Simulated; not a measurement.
# As2O6Ba6B2, a composed functional: a self-consistent calculation at fixed positions

Program: an electronic-structure code (development build), plane waves with its own PAW datasets. The cell is a slab in vacuum. It was generated, and needn't be a real material.

## Input

Lengths are in Å, energies in eV and positions fractional. Keys for the starting density, mixing and convergence are left out.

```yaml
crystal:
  lattice:
    - [5.540308, 0.0, 0.0]
    - [-3.554228, -14.570391, 0.0]
    - [0.0, 0.0, 15.887101]
  atoms:
    - { symbol: As, position: [0.718079, 0.077915, 0.190788] }
    - { symbol: As, position: [0.937068, 0.526086, 0.040673] }
    - { symbol: O, position: [0.860181, 0.802441, 0.125012] }
    - { symbol: O, position: [0.154798, 0.350241, 0.256355] }
    - { symbol: O, position: [0.122231, 0.845679, 0.243086] }
    - { symbol: O, position: [0.61152, 0.355703, 0.257201] }
    - { symbol: O, position: [0.314606, 0.803411, 0.120983] }
    - { symbol: O, position: [0.349045, 0.303664, 0.125099] }
    - { symbol: Ba, position: [0.625493, 0.901702, 0.019355] }
    - { symbol: Ba, position: [0.941585, 0.506715, 0.268631] }
    - { symbol: Ba, position: [0.508412, 0.641656, 0.111693] }
    - { symbol: Ba, position: [0.23901, 0.123516, 0.06397] }
    - { symbol: B, position: [0.326584, 0.325981, 0.20897] }
    - { symbol: B, position: [0.077035, 0.807743, 0.165174] }
    - { symbol: Ba, position: [0.622464, 0.852839, 0.26734] }
    - { symbol: Ba, position: [0.809936, 0.29688, 0.116357] }
kpoints:
  mp_grid: { grid: [4, 2, 1], shift: [0.5, 0.5, 0.0] }
magnetization:
  spin_polarized: false
scf:
  occupations: { method: gaussian, width: 0.0135 }
  lower_state_search: "off"
hamiltonian:
  pseudopotentials: { kind: paw }
  xc: { exchange: { rpw86: 0.86, rpbe: 0.14 }, correlation: pbe }
basis:
  ecutwfc: 420
```

## Result

- Free energy: -49527.2388 eV per cell, -3095.4524 eV per atom (its zero depends on the PAW datasets)
- Energy extrapolated to zero smearing: -49527.2364 eV per cell
- Valence electrons: 132
- k-points at the start of the run: 4
- Spin: not polarised

Electrons near each atom are the smooth valence density's integral over a sphere (radii in Å: As 1.40, O 0.95, Ba 1.40, B 1.15). The spheres may overlap, only waves up to 11 Å⁻¹ are summed, and the values aren't ionic charges.

| Atom | Electrons |
|---|---|
| As 1 | 13.79 |
| As 2 | 13.77 |
| O 3 | 5.85 |
| O 4 | 5.80 |
| O 5 | 5.81 |
| O 6 | 5.56 |
| O 7 | 5.72 |
| O 8 | 5.81 |
| Ba 9 | 7.31 |
| Ba 10 | 7.32 |
| Ba 11 | 7.31 |
| Ba 12 | 7.31 |
| B 13 | 4.61 |
| B 14 | 5.08 |
| Ba 15 | 7.31 |
| Ba 16 | 7.36 |

Long-wave Fourier components of the smooth valence density, as its integral over the cell times exp(-iG·r), in electrons:

| h k l | d, Å | Re | Im |
|---|---|---|---|
| 0 0 1 | 15.887 | 64.9 | -89.8 |
| 0 1 0 | 14.570 | -1.93 | 1.38 |
| 0 1 1 | 10.738 | -2.66 | 2.77 |
| 0 1 -1 | 10.738 | 2.31 | 3.22 |
| 0 0 2 | 7.944 | -19.3 | -58.1 |
| 0 2 0 | 7.285 | -0.97 | 18.4 |
| 0 1 2 | 6.974 | -6.07 | 2.87 |
| 0 1 -2 | 6.974 | -3.94 | 10.9 |
| 0 2 1 | 6.622 | 19.4 | 3.95 |
| 0 2 -1 | 6.622 | -17.5 | -9.85 |
| 1 -1 0 | 5.489 | -15.9 | 3.46 |
| 1 0 0 | 5.383 | 4.67 | 16.5 |
| 0 2 2 | 5.369 | 4.37 | -7.60 |
| 0 2 -2 | 5.369 | 13.8 | -30.5 |

This state isn't known to be the ground state.
